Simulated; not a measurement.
# Mn4O8H4, a composed functional: a self-consistent calculation at fixed positions

Program: an electronic-structure code (development build), plane waves with its own PAW datasets. The cell matches entry 9009774 of the Crystallography Open Database, at 0.979 times its volume per atom.

## Input

Lengths are in Å, energies in eV and positions fractional. Keys for the starting density, mixing and convergence are left out.

```yaml
crystal:
  lattice:
    - [5.2657471, 0.0, 0.0]
    - [0.0, 5.23894182, 0.0]
    - [-2.17362972, 0.0, 4.7961882]
  atoms:
    - { symbol: Mn, position: [0.76316, 0.01033, 0.75464] }
    - { symbol: Mn, position: [0.23684, 0.51033, 0.74536] }
    - { symbol: Mn, position: [0.23684, 0.98967, 0.24536] }
    - { symbol: Mn, position: [0.76316, 0.48967, 0.25464] }
    - { symbol: O, position: [0.8752, 0.1256, 0.1206] }
    - { symbol: O, position: [0.1248, 0.6256, 0.3794] }
    - { symbol: O, position: [0.1248, 0.8744, 0.8794] }
    - { symbol: O, position: [0.8752, 0.3744, 0.6206] }
    - { symbol: O, position: [0.3749, 0.1238, 0.6279] }
    - { symbol: O, position: [0.6251, 0.6238, 0.8721] }
    - { symbol: O, position: [0.6251, 0.8762, 0.3721] }
    - { symbol: O, position: [0.3749, 0.3762, 0.1279] }
    - { symbol: H, position: [0.284, 0.027, 0.725] }
    - { symbol: H, position: [0.716, 0.527, 0.775] }
    - { symbol: H, position: [0.716, 0.973, 0.275] }
    - { symbol: H, position: [0.284, 0.473, 0.225] }
kpoints:
  mp_grid: { grid: [4, 4, 4], shift: [0.5, 0.5, 0.5] }
magnetization:
  spin_polarized: false
scf:
  occupations: { method: fermi_dirac }
  lower_state_search: "off"
hamiltonian:
  pseudopotentials: { kind: paw }
  xc: { exchange: { b88: 0.74, pbe: 0.26 }, correlation: lda }
basis:
  ecutwfc: 420
```

## Result

- Free energy: -20395.1183 eV per cell, -1274.6949 eV per atom (its zero depends on the PAW datasets)
- Energy extrapolated to zero smearing: -20394.7961 eV per cell
- Valence electrons: 112
- k-points at the start of the run: 16
- Spin: not polarised

Electrons near each atom are the smooth valence density's integral over a sphere (radii in Å: Mn 1.40, O 0.95, H 0.66). The spheres may overlap, only waves up to 11 Å⁻¹ are summed, and the values aren't ionic charges.

| Atom | Electrons |
|---|---|
| Mn 1 | 15.24 |
| Mn 2 | 15.24 |
| Mn 3 | 15.24 |
| Mn 4 | 15.24 |
| O 5 | 5.72 |
| O 6 | 5.72 |
| O 7 | 5.72 |
| O 8 | 5.72 |
| O 9 | 5.92 |
| O 10 | 5.92 |
| O 11 | 5.92 |
| O 12 | 5.92 |
| H 13 | 1.07 |
| H 14 | 1.07 |
| H 15 | 1.07 |
| H 16 | 1.07 |

Long-wave Fourier components of the smooth valence density, as its integral over the cell times exp(-iG·r), in electrons:

| h k l | d, Å | Re | Im |
|---|---|---|---|
| 1 0 0 | 4.796 | 3.63 | 0.00 |
| 1 1 0 | 3.538 | 2.60 | 0.00 |
| 1 -1 0 | 3.538 | -2.60 | 0.00 |
| 0 1 1 | 3.538 | 1.27 | 0.00 |
| 0 1 -1 | 3.538 | 1.27 | 0.00 |
| 1 1 -1 | 3.381 | 41.9 | 0.00 |
| 1 -1 -1 | 3.381 | 41.9 | 0.00 |
| 1 0 -2 | 2.621 | 1.24 | 0.00 |
| 0 2 0 | 2.619 | 39.4 | 0.00 |
| 1 1 1 | 2.506 | -12.4 | 0.00 |
| 1 -1 1 | 2.506 | -12.4 | 0.00 |
| 2 0 0 | 2.398 | -36.5 | 0.00 |
| 0 0 2 | 2.398 | -36.8 | 0.00 |
| 2 1 -1 | 2.344 | 6.17 | 0.00 |

This state isn't known to be the ground state.
